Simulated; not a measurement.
# Sn2O8Ca4, a composed functional: a self-consistent calculation at fixed positions

Program: an electronic-structure code (development build), plane waves with its own PAW datasets. The cell is strained, with displaced atoms. It was generated, and needn't be a real material.

## Input

Lengths are in Å, energies in eV and positions fractional. Keys for the starting density, mixing and convergence are left out.

```yaml
crystal:
  lattice:
    - [5.694587, 0.022691, 0.025835]
    - [0.03826, 9.697404, -0.072611]
    - [0.014666, -0.024447, 3.289353]
  atoms:
    - { symbol: Sn, position: [0.980659, 0.011089, 0.011556] }
    - { symbol: Sn, position: [0.471959, 0.500482, 0.968719] }
    - { symbol: O, position: [0.358876, 0.293999, 0.019092] }
    - { symbol: O, position: [0.64879, 0.699685, 0.010676] }
    - { symbol: O, position: [0.82085, 0.18443, 0.985679] }
    - { symbol: O, position: [0.145176, 0.826759, 0.942223] }
    - { symbol: Ca, position: [0.078816, 0.322516, 0.510819] }
    - { symbol: Ca, position: [0.9663, 0.668875, 0.511424] }
    - { symbol: Ca, position: [0.552998, 0.176407, 0.506734] }
    - { symbol: Ca, position: [0.430717, 0.810861, 0.510458] }
    - { symbol: O, position: [0.151761, 0.083772, 0.483084] }
    - { symbol: O, position: [0.745102, 0.944023, 0.494705] }
    - { symbol: O, position: [0.738343, 0.461283, 0.529998] }
    - { symbol: O, position: [0.290738, 0.53406, 0.535319] }
kpoints:
  mp_grid: { grid: [3, 2, 6], shift: [0.0, 0.0, 0.5] }
magnetization:
  spin_polarized: false
scf:
  occupations: { method: fermi_dirac }
  lower_state_search: "off"
hamiltonian:
  pseudopotentials: { kind: paw }
  xc: { exchange: r2scan, correlation: pbe }
basis:
  ecutwfc: 500
```

## Result

- Free energy: -23927.3104 eV per cell, -1709.0936 eV per atom (its zero depends on the PAW datasets)
- Energy extrapolated to zero smearing: -23927.3104 eV per cell
- Valence electrons: 116
- k-points at the start of the run: 18
- Spin: not polarised

Electrons near each atom are the smooth valence density's integral over a sphere (radii in Å: Sn 1.40, O 0.95, Ca 1.40). The spheres may overlap, only waves up to 11 Å⁻¹ are summed, and the values aren't ionic charges.

| Atom | Electrons |
|---|---|
| Sn 1 | 12.84 |
| Sn 2 | 12.79 |
| O 3 | 5.78 |
| O 4 | 5.71 |
| O 5 | 5.85 |
| O 6 | 5.79 |
| Ca 7 | 8.67 |
| Ca 8 | 8.59 |
| Ca 9 | 8.74 |
| Ca 10 | 8.76 |
| O 11 | 5.83 |
| O 12 | 5.72 |
| O 13 | 5.70 |
| O 14 | 5.94 |

Long-wave Fourier components of the smooth valence density, as the integral over the cell of the density times exp(-iG·r), in electrons:

| h k l | d, Å | Re | Im |
|---|---|---|---|
| 0 1 0 | 9.696 | -0.11 | -2.19 |
| 1 0 0 | 5.694 | 0.31 | -1.23 |
| 1 1 0 | 4.928 | 17.0 | 3.65 |
| 1 -1 0 | 4.893 | 19.0 | 5.90 |
| 0 2 0 | 4.848 | 3.23 | -3.58 |
| 1 2 0 | 3.706 | 10.4 | 0.01 |
| 1 -2 0 | 3.677 | -4.49 | 5.06 |
| 0 0 1 | 3.289 | -7.53 | 5.15 |
| 0 3 0 | 3.232 | -6.73 | -1.64 |
| 0 1 -1 | 3.129 | 4.21 | 3.48 |
| 0 1 1 | 3.101 | 0.70 | -3.76 |
| 1 0 1 | 2.859 | -0.73 | 0.78 |
| 2 0 0 | 2.847 | 9.91 | -0.67 |
| 1 0 -1 | 2.837 | -2.96 | 2.25 |

This state isn't known to be the ground state.
